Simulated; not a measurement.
# C2Zn2O8, a composed functional: a self-consistent calculation at fixed positions

Program: an electronic-structure code (development build), plane waves with its own PAW datasets. The cell is a known structure type with other elements put in, then strained and with its atoms displaced. It was generated, and needn't be a real material.

## Input

Lengths are in Å, energies in eV and positions fractional. Keys for the starting density, mixing and convergence are left out.

```yaml
crystal:
  lattice:
    - [4.444588, -0.013227, -0.037639]
    - [-0.016128, 5.345282, 0.032251]
    - [-0.08967, 0.027937, 4.600256]
  atoms:
    - { symbol: C, position: [0.016752, 0.215151, 0.263397] }
    - { symbol: C, position: [0.016377, 0.82532, 0.777659] }
    - { symbol: Zn, position: [0.540967, 0.652714, 0.250207] }
    - { symbol: Zn, position: [0.526676, 0.320766, 0.717173] }
    - { symbol: O, position: [0.192484, 0.128185, 0.9264] }
    - { symbol: O, position: [0.793499, 0.094271, 0.493477] }
    - { symbol: O, position: [0.776796, 0.884663, 0.059673] }
    - { symbol: O, position: [0.22211, 0.901789, 0.485906] }
    - { symbol: O, position: [0.272375, 0.350329, 0.391775] }
    - { symbol: O, position: [0.729782, 0.35517, 0.044351] }
    - { symbol: O, position: [0.774316, 0.600358, 0.631248] }
    - { symbol: O, position: [0.210149, 0.6175, 0.950179] }
kpoints:
  mp_grid: { grid: [4, 4, 4], shift: [0.5, 0.5, 0.5] }
magnetization:
  spin_polarized: false
scf:
  occupations: { method: fermi_dirac }
  lower_state_search: "off"
hamiltonian:
  pseudopotentials: { kind: paw }
  xc: { exchange: b88, correlation: lyp }
basis:
  ecutwfc: 420
```

## Result

- Free energy: -11690.9938 eV per cell, -974.2495 eV per atom (its zero depends on the PAW datasets)
- Energy extrapolated to zero smearing: -11690.7919 eV per cell
- Valence electrons: 80
- k-points at the start of the run: 32
- Spin: not polarised

Electrons near each atom are the smooth valence density's integral over a sphere (radii in Å: C 1.06, Zn 1.40, O 0.95). The spheres may overlap, only waves up to 11 Å⁻¹ are summed, and the values aren't ionic charges.

| Atom | Electrons |
|---|---|
| C 1 | 3.74 |
| C 2 | 3.53 |
| Zn 3 | 11.89 |
| Zn 4 | 12.57 |
| O 5 | 5.45 |
| O 6 | 5.53 |
| O 7 | 5.49 |
| O 8 | 5.43 |
| O 9 | 5.77 |
| O 10 | 5.61 |
| O 11 | 5.57 |
| O 12 | 5.56 |

Long-wave Fourier components of the smooth valence density, as its integral over the cell times exp(-iG·r), in electrons:

| h k l | d, Å | Re | Im |
|---|---|---|---|
| 0 1 0 | 5.345 | -6.55 | -3.13 |
| 0 0 1 | 4.599 | -0.23 | 0.23 |
| 1 0 0 | 4.443 | -7.93 | 3.81 |
| 0 1 1 | 3.507 | 5.43 | 2.69 |
| 0 1 -1 | 3.466 | -9.25 | 2.26 |
| 1 -1 0 | 3.426 | 14.2 | -4.18 |
| 1 1 0 | 3.407 | 11.5 | -0.18 |
| 1 0 -1 | 3.241 | 2.05 | -1.00 |
| 1 0 1 | 3.152 | 3.10 | 2.47 |
| 1 -1 -1 | 2.787 | -21.1 | 6.57 |
| 1 1 -1 | 2.756 | 11.0 | -1.04 |
| 1 1 1 | 2.720 | -12.5 | 1.79 |
| 1 -1 1 | 2.710 | 18.2 | -2.13 |
| 0 2 0 | 2.672 | -7.58 | -0.69 |

This state isn't known to be the ground state.
